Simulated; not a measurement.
# Pb3Lu, PBEsol: a self-consistent calculation at fixed positions

Program: an electronic-structure code (development build), plane waves with its own PAW datasets. The cell is a known structure type with other elements put in, at an estimated volume. It was generated, and needn't be a real material.

## Input

Lengths are in Å, energies in eV and positions fractional. Keys for the starting density, mixing and convergence are left out.

```yaml
crystal:
  lattice:
    - [4.778118, 0.0, 0.0]
    - [0.0, 4.778118, 0.0]
    - [0.0, 0.0, 4.778118]
  atoms:
    - { symbol: Pb, position: [0.0, 0.5, 0.5] }
    - { symbol: Pb, position: [0.5, 0.0, 0.5] }
    - { symbol: Pb, position: [0.5, 0.5, 0.0] }
    - { symbol: Lu, position: [0.0, 0.0, 0.0] }
kpoints:
  mp_grid: { grid: [4, 4, 4], shift: [0.5, 0.5, 0.5] }
magnetization:
  spin_polarized: false
scf:
  occupations: { method: fermi_dirac }
  lower_state_search: "off"
hamiltonian:
  pseudopotentials: { kind: paw }
  xc: pbesol
basis:
  ecutwfc: 420
```

## Result

- Free energy: -49877.2175 eV per cell, -12469.3044 eV per atom (its zero depends on the PAW datasets)
- Energy extrapolated to zero smearing: -49877.1725 eV per cell
- Valence electrons: 67
- k-points at the start of the run: 4
- Spin: not polarised

Electrons near each atom are the smooth valence density's integral over a sphere (radii in Å: Pb 1.40, Lu 1.40). The spheres may overlap, only waves up to 11 Å⁻¹ are summed, and the values aren't ionic charges.

| Atom | Electrons |
|---|---|
| Pb 1 | 12.08 |
| Pb 2 | 12.08 |
| Pb 3 | 12.08 |
| Lu 4 | 22.78 |

Long-wave Fourier components of the smooth valence density, as its integral over the cell times exp(-iG·r), in electrons:

| h k l | d, Å | Re | Im |
|---|---|---|---|
| 0 0 1 | 4.778 | 10.3 | 0.00 |
| 0 1 0 | 4.778 | 10.3 | 0.00 |
| 1 0 0 | 4.778 | 10.3 | 0.00 |
| 0 1 1 | 3.379 | 9.80 | 0.00 |
| 0 1 -1 | 3.379 | 9.80 | 0.00 |
| 1 0 1 | 3.379 | 9.80 | 0.00 |
| 1 0 -1 | 3.379 | 9.80 | 0.00 |
| 1 1 0 | 3.379 | 9.80 | 0.00 |
| 1 -1 0 | 3.379 | 9.80 | 0.00 |
| 1 1 1 | 2.759 | 36.6 | 0.00 |
| 1 1 -1 | 2.759 | 36.6 | 0.00 |
| 1 -1 1 | 2.759 | 36.6 | 0.00 |
| 1 -1 -1 | 2.759 | 36.6 | 0.00 |
| 0 0 2 | 2.389 | 31.6 | 0.00 |

This state isn't known to be the ground state.
